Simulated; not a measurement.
# K4Zn2S8, r2SCAN: a self-consistent calculation at fixed positions

Program: an electronic-structure code (development build), plane waves with its own PAW datasets. The cell is a known structure type with other elements put in, then strained and with its atoms displaced. It was generated, and needn't be a real material.

## Input

Lengths are in Å, energies in eV and positions fractional. Keys for the starting density, mixing and convergence are left out.

```yaml
crystal:
  lattice:
    - [6.791662, 0.001141, -0.063753]
    - [0.001174, 6.648705, -0.161907]
    - [-2.800294, -0.187262, 8.183649]
  atoms:
    - { symbol: K, position: [0.76371, 0.225882, 0.567073] }
    - { symbol: K, position: [0.252927, 0.674389, 0.427539] }
    - { symbol: K, position: [0.720181, 0.267315, 0.047225] }
    - { symbol: K, position: [0.334477, 0.724051, 0.983444] }
    - { symbol: Zn, position: [0.299709, 0.294296, 0.178195] }
    - { symbol: Zn, position: [0.699455, 0.772286, 0.802064] }
    - { symbol: S, position: [0.10759, 0.246576, 0.948358] }
    - { symbol: S, position: [0.926166, 0.762956, 0.09582] }
    - { symbol: S, position: [0.099199, 0.300411, 0.391046] }
    - { symbol: S, position: [0.939944, 0.763276, 0.620464] }
    - { symbol: S, position: [0.493986, 0.976919, 0.270305] }
    - { symbol: S, position: [0.477893, 0.518343, 0.729587] }
    - { symbol: S, position: [0.529692, 0.518085, 0.294895] }
    - { symbol: S, position: [0.488748, 0.032446, 0.708041] }
kpoints:
  mp_grid: { grid: [3, 3, 3], shift: [0.5, 0.0, 0.0] }
magnetization:
  spin_polarized: false
scf:
  occupations: { method: fermi_dirac, width: 0.0255 }
  lower_state_search: "off"
hamiltonian:
  pseudopotentials: { kind: paw }
  xc: r2scan
basis:
  ecutwfc: 500
```

## Result

- Free energy: -20068.9966 eV per cell, -1433.4998 eV per atom (its zero depends on the PAW datasets)
- Energy extrapolated to zero smearing: -20068.9659 eV per cell
- Valence electrons: 108
- k-points at the start of the run: 14
- Spin: not polarised

Electrons near each atom are the smooth valence density's integral over a sphere (radii in Å: K 1.40, Zn 1.40, S 1.32). The spheres may overlap, only waves up to 11 Å⁻¹ are summed, and the values aren't ionic charges.

| Atom | Electrons |
|---|---|
| K 1 | 7.88 |
| K 2 | 8.00 |
| K 3 | 7.85 |
| K 4 | 7.89 |
| Zn 5 | 11.88 |
| Zn 6 | 11.43 |
| S 7 | 5.32 |
| S 8 | 5.01 |
| S 9 | 5.00 |
| S 10 | 4.94 |
| S 11 | 5.03 |
| S 12 | 5.18 |
| S 13 | 5.27 |
| S 14 | 5.10 |

Long-wave Fourier components of the smooth valence density, as its integral over the cell times exp(-iG·r), in electrons:

| h k l | d, Å | Re | Im |
|---|---|---|---|
| 0 0 1 | 8.150 | 6.76 | -2.28 |
| 0 1 0 | 6.643 | -6.66 | 0.62 |
| 1 0 0 | 6.405 | -14.3 | -1.49 |
| 1 0 -1 | 6.122 | 18.2 | -0.29 |
| 0 1 -1 | 5.273 | 16.7 | -7.31 |
| 0 1 1 | 5.034 | -15.4 | 5.82 |
| 1 -1 0 | 4.646 | 3.12 | 11.2 |
| 1 1 0 | 4.576 | -1.31 | 6.07 |
| 1 1 -1 | 4.550 | -10.5 | -2.45 |
| 1 -1 -1 | 4.456 | 11.6 | -1.79 |
| 1 0 1 | 4.377 | -22.8 | -1.36 |
| 1 0 -2 | 4.114 | 11.3 | -0.86 |
| 0 0 2 | 4.075 | -2.69 | -4.82 |
| 1 -1 1 | 3.717 | 5.81 | 0.40 |

This state isn't known to be the ground state.
